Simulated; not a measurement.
# C4Mo8, a composed functional: a self-consistent calculation at fixed positions

Program: an electronic-structure code (development build), plane waves with its own PAW datasets. The cell is strained, with displaced atoms. It was generated, and needn't be a real material.

## Input

Lengths are in Å, energies in eV and positions fractional. Keys for the starting density, mixing and convergence are left out.

```yaml
crystal:
  lattice:
    - [4.717618, 0.059694, -0.173494]
    - [0.075956, 6.175863, 0.12251]
    - [-0.190898, 0.105938, 5.353363]
  atoms:
    - { symbol: C, position: [0.995186, 0.37382, 0.250407] }
    - { symbol: C, position: [0.500216, 0.117578, 0.75034] }
    - { symbol: C, position: [0.995748, 0.635423, 0.754042] }
    - { symbol: C, position: [0.504692, 0.874698, 0.255877] }
    - { symbol: Mo, position: [0.239511, 0.131528, 0.080004] }
    - { symbol: Mo, position: [0.25438, 0.377844, 0.577334] }
    - { symbol: Mo, position: [0.745335, 0.374992, 0.915794] }
    - { symbol: Mo, position: [0.756555, 0.124586, 0.413263] }
    - { symbol: Mo, position: [0.748099, 0.874965, 0.924554] }
    - { symbol: Mo, position: [0.740587, 0.619086, 0.419762] }
    - { symbol: Mo, position: [0.262853, 0.622045, 0.079005] }
    - { symbol: Mo, position: [0.251242, 0.875501, 0.582205] }
kpoints:
  mp_grid: { grid: [4, 3, 4], shift: [0.5, 0.5, 0.5] }
magnetization:
  spin_polarized: false
scf:
  occupations: { method: fermi_dirac }
  lower_state_search: "off"
hamiltonian:
  pseudopotentials: { kind: paw }
  xc: { exchange: pbe, correlation: pbe }
basis:
  ecutwfc: 420
```

## Result

- Free energy: -40652.7494 eV per cell, -3387.7291 eV per atom (its zero depends on the PAW datasets)
- Energy extrapolated to zero smearing: -40652.6310 eV per cell
- Valence electrons: 128
- k-points at the start of the run: 24
- Spin: not polarised

Electrons near each atom are the smooth valence density's integral over a sphere (radii in Å: C 1.06, Mo 1.40). The spheres may overlap, only waves up to 11 Å⁻¹ are summed, and the values aren't ionic charges.

| Atom | Electrons |
|---|---|
| C 1 | 4.17 |
| C 2 | 4.13 |
| C 3 | 4.11 |
| C 4 | 4.14 |
| Mo 5 | 12.82 |
| Mo 6 | 12.91 |
| Mo 7 | 12.88 |
| Mo 8 | 12.82 |
| Mo 9 | 12.92 |
| Mo 10 | 12.98 |
| Mo 11 | 12.87 |
| Mo 12 | 12.84 |

Long-wave Fourier components of the smooth valence density, as its integral over the cell times exp(-iG·r), in electrons:

| h k l | d, Å | Re | Im |
|---|---|---|---|
| 0 1 0 | 6.170 | -0.64 | -0.42 |
| 0 0 1 | 5.339 | 0.23 | -0.43 |
| 1 0 0 | 4.707 | -1.20 | 0.32 |
| 0 1 1 | 4.122 | -0.53 | -0.03 |
| 0 1 -1 | 3.958 | 0.97 | -0.15 |
| 1 1 0 | 3.792 | -6.07 | -1.18 |
| 1 -1 0 | 3.695 | -5.72 | 1.60 |
| 1 0 -1 | 3.666 | -0.36 | 0.47 |
| 1 0 1 | 3.409 | 0.63 | 0.03 |
| 1 -1 -1 | 3.162 | -7.70 | 1.65 |
| 1 1 -1 | 3.142 | 6.73 | 0.71 |
| 0 2 0 | 3.085 | 0.48 | 0.08 |
| 1 1 1 | 3.044 | -7.01 | 0.19 |
| 1 -1 1 | 2.928 | 8.33 | -0.12 |

This state isn't known to be the ground state.
